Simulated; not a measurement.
# Cu8Zn8, PBE: a self-consistent calculation at fixed positions

Program: an electronic-structure code (development build), plane waves with its own PAW datasets. The cell is strained, with displaced atoms. It was generated, and needn't be a real material.

## Input

Lengths are in Å, energies in eV and positions fractional. Keys for the starting density, mixing and convergence are left out.

```yaml
crystal:
  lattice:
    - [5.821846, -0.022034, -0.02331]
    - [-0.022034, 5.786239, -0.006604]
    - [-0.02331, -0.006604, 5.815131]
  atoms:
    - { symbol: Cu, position: [0.988373, 0.068507, 0.979304] }
    - { symbol: Cu, position: [0.974861, 0.011799, 0.507743] }
    - { symbol: Cu, position: [0.055118, 0.509501, 0.015708] }
    - { symbol: Cu, position: [0.073435, 0.510266, 0.583072] }
    - { symbol: Cu, position: [0.490177, 0.018116, 0.991284] }
    - { symbol: Cu, position: [0.539331, 0.013816, 0.489841] }
    - { symbol: Cu, position: [0.454627, 0.514128, 0.016638] }
    - { symbol: Cu, position: [0.503593, 0.514057, 0.5027] }
    - { symbol: Zn, position: [0.275435, 0.276494, 0.26348] }
    - { symbol: Zn, position: [0.234293, 0.281487, 0.80066] }
    - { symbol: Zn, position: [0.249792, 0.716781, 0.270772] }
    - { symbol: Zn, position: [0.264455, 0.748138, 0.762387] }
    - { symbol: Zn, position: [0.704681, 0.225732, 0.231804] }
    - { symbol: Zn, position: [0.744653, 0.221145, 0.703108] }
    - { symbol: Zn, position: [0.738357, 0.785849, 0.210683] }
    - { symbol: Zn, position: [0.757044, 0.747329, 0.736493] }
kpoints:
  mp_grid: { grid: [3, 3, 3], shift: [0.5, 0.0, 0.0] }
magnetization:
  spin_polarized: false
scf:
  occupations: { method: fermi_dirac }
  lower_state_search: "off"
hamiltonian:
  pseudopotentials: { kind: paw }
  xc: pbe
basis:
  ecutwfc: 420
```

## Result

- Free energy: -79547.9562 eV per cell, -4971.7473 eV per atom (its zero depends on the PAW datasets)
- Energy extrapolated to zero smearing: -79547.8871 eV per cell
- Valence electrons: 248
- k-points at the start of the run: 14
- Spin: not polarised

Electrons near each atom are the smooth valence density's integral over a sphere (radii in Å: Cu 1.40, Zn 1.40). The spheres may overlap, only waves up to 11 Å⁻¹ are summed, and the values aren't ionic charges.

| Atom | Electrons |
|---|---|
| Cu 1 | 18.93 |
| Cu 2 | 18.84 |
| Cu 3 | 19.20 |
| Cu 4 | 19.29 |
| Cu 5 | 18.89 |
| Cu 6 | 19.11 |
| Cu 7 | 19.12 |
| Cu 8 | 18.87 |
| Zn 9 | 11.82 |
| Zn 10 | 12.41 |
| Zn 11 | 11.79 |
| Zn 12 | 11.97 |
| Zn 13 | 11.87 |
| Zn 14 | 12.04 |
| Zn 15 | 11.57 |
| Zn 16 | 11.52 |

Long-wave Fourier components of the smooth valence density, as its integral over the cell times exp(-iG·r), in electrons:

| h k l | d, Å | Re | Im |
|---|---|---|---|
| 1 0 0 | 5.822 | -7.15 | -11.3 |
| 0 0 1 | 5.815 | 3.76 | 7.92 |
| 0 1 0 | 5.786 | -2.08 | -6.71 |
| 1 0 -1 | 4.131 | 0.90 | -27.8 |
| 1 -1 0 | 4.120 | -1.67 | 37.8 |
| 0 1 -1 | 4.106 | -2.60 | -2.51 |
| 1 0 1 | 4.098 | 4.82 | 2.78 |
| 0 1 1 | 4.097 | -4.62 | -8.33 |
| 1 1 0 | 4.088 | 2.25 | 31.2 |
| 1 -1 -1 | 3.368 | 3.87 | 7.51 |
| 1 1 -1 | 3.356 | -15.8 | -3.23 |
| 1 -1 1 | 3.355 | -3.41 | -0.99 |
| 1 1 1 | 3.333 | -4.58 | -10.5 |
| 2 0 0 | 2.911 | 36.7 | -15.1 |

This state isn't known to be the ground state.
